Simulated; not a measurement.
# F11NaZr2Ag, PBE: a self-consistent calculation at fixed positions

Program: an electronic-structure code (development build), plane waves with its own PAW datasets. The cell is strained, with displaced atoms. It was generated, and needn't be a real material.

## Input

Lengths are in Å, energies in eV and positions fractional. Keys for the starting density, mixing and convergence are left out.

```yaml
crystal:
  lattice:
    - [7.501257, 0.160393, -0.023803]
    - [-0.514929, 5.518467, 0.119565]
    - [-2.114675, -1.779188, 5.093649]
  atoms:
    - { symbol: F, position: [0.348814, 0.733055, 0.598059] }
    - { symbol: F, position: [0.653578, 0.272122, 0.399991] }
    - { symbol: F, position: [0.013548, 0.339726, 0.339074] }
    - { symbol: F, position: [0.991247, 0.662481, 0.650546] }
    - { symbol: Na, position: [0.008631, 0.01327, 0.01074] }
    - { symbol: F, position: [0.49327, 0.491138, 0.004437] }
    - { symbol: F, position: [0.318236, 0.21818, 0.519615] }
    - { symbol: F, position: [0.678612, 0.785558, 0.495197] }
    - { symbol: Zr, position: [0.225293, 0.491662, 0.735624] }
    - { symbol: Zr, position: [0.769108, 0.495197, 0.265244] }
    - { symbol: F, position: [0.109085, 0.261951, 0.848254] }
    - { symbol: F, position: [0.886558, 0.735202, 0.146143] }
    - { symbol: F, position: [0.704349, 0.183047, 0.928418] }
    - { symbol: F, position: [0.285832, 0.790759, 0.054935] }
    - { symbol: Ag, position: [0.503679, 0.004413, 0.498096] }
kpoints:
  mp_grid: { grid: [3, 4, 4], shift: [0.5, 0.5, 0.0] }
magnetization:
  spin_polarized: false
scf:
  occupations: { method: fermi_dirac }
  lower_state_search: "off"
hamiltonian:
  pseudopotentials: { kind: paw }
  xc: pbe
basis:
  ecutwfc: 420
```

## Result

- Free energy: -26350.9093 eV per cell, -1756.7273 eV per atom (its zero depends on the PAW datasets)
- Energy extrapolated to zero smearing: -26350.8447 eV per cell
- Valence electrons: 129
- k-points at the start of the run: 24
- Spin: not polarised

Electrons near each atom are the smooth valence density's integral over a sphere (radii in Å: F 0.96, Na 1.40, Zr 1.40, Ag 1.40). The spheres may overlap, only waves up to 11 Å⁻¹ are summed, and the values aren't ionic charges.

| Atom | Electrons |
|---|---|
| F 1 | 6.73 |
| F 2 | 6.78 |
| F 3 | 6.80 |
| F 4 | 6.80 |
| Na 5 | 8.44 |
| F 6 | 6.80 |
| F 7 | 6.79 |
| F 8 | 6.79 |
| Zr 9 | 10.74 |
| Zr 10 | 10.56 |
| F 11 | 6.79 |
| F 12 | 6.75 |
| F 13 | 6.72 |
| F 14 | 6.74 |
| Ag 15 | 18.47 |

Long-wave Fourier components of the smooth valence density, as its integral over the cell times exp(-iG·r), in electrons:

| h k l | d, Å | Re | Im |
|---|---|---|---|
| 1 0 0 | 6.838 | -6.16 | -0.47 |
| 0 1 0 | 5.271 | -2.70 | -1.73 |
| 1 0 -1 | 5.250 | -1.14 | -0.66 |
| 0 0 1 | 5.123 | -14.3 | 0.20 |
| 1 -1 0 | 4.608 | -14.4 | 1.01 |
| 0 1 -1 | 4.397 | -6.61 | -0.74 |
| 1 1 -1 | 4.077 | 55.5 | 1.19 |
| 1 1 0 | 3.844 | -10.0 | 1.10 |
| 2 0 -1 | 3.598 | -10.7 | 1.59 |
| 1 0 1 | 3.477 | 41.8 | -1.47 |
| 1 -1 -1 | 3.442 | 37.4 | 0.90 |
| 2 0 0 | 3.419 | 5.59 | -2.32 |
| 1 -1 1 | 3.409 | 4.03 | 0.49 |
| 0 1 1 | 3.219 | -6.07 | 0.33 |

This state isn't known to be the ground state.
